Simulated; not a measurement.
# Sr2ZnN2, PBE: a self-consistent calculation at fixed positions

Program: an electronic-structure code (development build), plane waves with its own PAW datasets. The cell matches entry 1005019 of the Crystallography Open Database, at 1.005 times its volume per atom.

## Input

Lengths are in Å, energies in eV and positions fractional. Keys for the starting density, mixing and convergence are left out.

```yaml
crystal:
  lattice:
    - [0.0, 3.863503, 0.0]
    - [3.863503, 0.0, 0.0]
    - [1.931752, 1.931752, -6.478741]
  atoms:
    - { symbol: Sr, position: [0.3409, 0.3409, 0.3182] }
    - { symbol: Sr, position: [0.6591, 0.6591, 0.6818] }
    - { symbol: Zn, position: [0.0, 0.0, 0.0] }
    - { symbol: "N", position: [0.1449, 0.1449, 0.7102] }
    - { symbol: "N", position: [0.8551, 0.8551, 0.2898] }
kpoints:
  mp_grid: { grid: [5, 5, 3], shift: [0.0, 0.0, 0.0] }
magnetization:
  spin_polarized: false
scf:
  occupations: { method: cold, width: 0.1641 }
  lower_state_search: "off"
hamiltonian:
  pseudopotentials: { kind: paw }
  xc: pbe
basis:
  ecutwfc: 420
```

## Result

- Free energy: -11178.2641 eV per cell, -2235.6528 eV per atom (its zero depends on the PAW datasets)
- Energy extrapolated to zero smearing: -11178.2641 eV per cell
- Valence electrons: 42
- k-points at the start of the run: 24
- Spin: not polarised

Electrons near each atom are the smooth valence density's integral over a sphere (radii in Å: Sr 1.40, Zn 1.40, N 1.02). The spheres may overlap, only waves up to 11 Å⁻¹ are summed, and the values aren't ionic charges.

| Atom | Electrons |
|---|---|
| Sr 1 | 8.09 |
| Sr 2 | 8.09 |
| Zn 3 | 11.85 |
| N 4 | 4.73 |
| N 5 | 4.73 |

Long-wave Fourier components of the smooth valence density, as its integral over the cell times exp(-iG·r), in electrons:

| h k l | d, Å | Re | Im |
|---|---|---|---|
| 0 0 1 | 6.479 | 1.70 | 0.00 |
| 0 1 1 | 3.702 | 8.10 | 0.00 |
| 1 0 1 | 3.702 | 8.10 | 0.00 |
| 0 1 0 | 3.702 | 8.10 | 0.00 |
| 1 0 0 | 3.702 | 8.10 | 0.00 |
| 0 0 2 | 3.239 | -4.81 | 0.00 |
| 0 1 2 | 2.880 | 10.8 | 0.00 |
| 0 1 -1 | 2.880 | 10.8 | 0.00 |
| 1 0 2 | 2.880 | 10.8 | 0.00 |
| 1 0 -1 | 2.880 | 10.8 | 0.00 |
| 1 1 1 | 2.732 | 22.5 | 0.00 |
| 1 -1 0 | 2.732 | 22.5 | 0.00 |
| 1 1 0 | 2.517 | 2.98 | 0.00 |
| 1 1 2 | 2.517 | 2.98 | 0.00 |

This state isn't known to be the ground state.
